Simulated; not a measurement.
# Co3As4, r2SCAN: a self-consistent calculation at fixed positions

Program: an electronic-structure code (development build), plane waves with its own PAW datasets. The cell is a crystal's, with a point defect. It was generated, and needn't be a real material.

## Input

Lengths are in Å, energies in eV and positions fractional. Keys for the starting density, mixing and convergence are left out.

```yaml
crystal:
  lattice:
    - [5.191401, -0.002077, 0.023421]
    - [-0.002305, 6.100668, 0.033143]
    - [0.015457, 0.019704, 3.572866]
  atoms:
    - { symbol: Co, position: [0.964154, 0.190606, 0.275079] }
    - { symbol: Co, position: [0.019868, 0.785308, 0.731489] }
    - { symbol: Co, position: [0.544472, 0.281779, 0.297357] }
    - { symbol: As, position: [0.181144, 0.556897, 0.268174] }
    - { symbol: As, position: [0.808014, 0.381527, 0.756604] }
    - { symbol: As, position: [0.362643, 0.06406, 0.684271] }
    - { symbol: As, position: [0.654559, 0.939935, 0.259099] }
kpoints:
  mp_grid: { grid: [4, 3, 5], shift: [0.0, 0.5, 0.5] }
magnetization:
  spin_polarized: false
scf:
  occupations: { method: fermi_dirac }
  lower_state_search: "off"
hamiltonian:
  pseudopotentials: { kind: paw }
  xc: r2scan
basis:
  ecutwfc: 500
```

## Result

- Free energy: -34850.7338 eV per cell, -4978.6763 eV per atom (its zero depends on the PAW datasets)
- Energy extrapolated to zero smearing: -34850.6596 eV per cell
- Valence electrons: 111
- k-points at the start of the run: 31
- Spin: not polarised

Electrons near each atom are the smooth valence density's integral over a sphere (radii in Å: Co 1.39, As 1.40). The spheres may overlap, only waves up to 11 Å⁻¹ are summed, and the values aren't ionic charges.

| Atom | Electrons |
|---|---|
| Co 1 | 17.24 |
| Co 2 | 16.58 |
| Co 3 | 17.60 |
| As 4 | 14.10 |
| As 5 | 14.43 |
| As 6 | 14.49 |
| As 7 | 14.55 |

Long-wave Fourier components of the smooth valence density, as its integral over the cell times exp(-iG·r), in electrons:

| h k l | d, Å | Re | Im |
|---|---|---|---|
| 0 1 0 | 6.100 | 8.38 | -19.3 |
| 1 0 0 | 5.191 | 9.61 | 6.92 |
| 1 -1 0 | 3.955 | -22.5 | -10.9 |
| 1 1 0 | 3.952 | 2.76 | 16.3 |
| 0 0 1 | 3.573 | -13.7 | -13.9 |
| 0 1 1 | 3.098 | -22.2 | 6.54 |
| 0 1 -1 | 3.068 | 14.5 | 3.18 |
| 0 2 0 | 3.050 | -9.86 | 4.80 |
| 1 0 1 | 2.955 | 7.39 | 13.6 |
| 1 0 -1 | 2.931 | -1.87 | -8.15 |
| 1 1 1 | 2.669 | 16.9 | -6.56 |
| 1 -1 -1 | 2.652 | -37.9 | 7.01 |
| 1 -1 1 | 2.651 | 40.9 | 3.30 |
| 1 1 -1 | 2.632 | -15.1 | 0.65 |

This state isn't known to be the ground state.
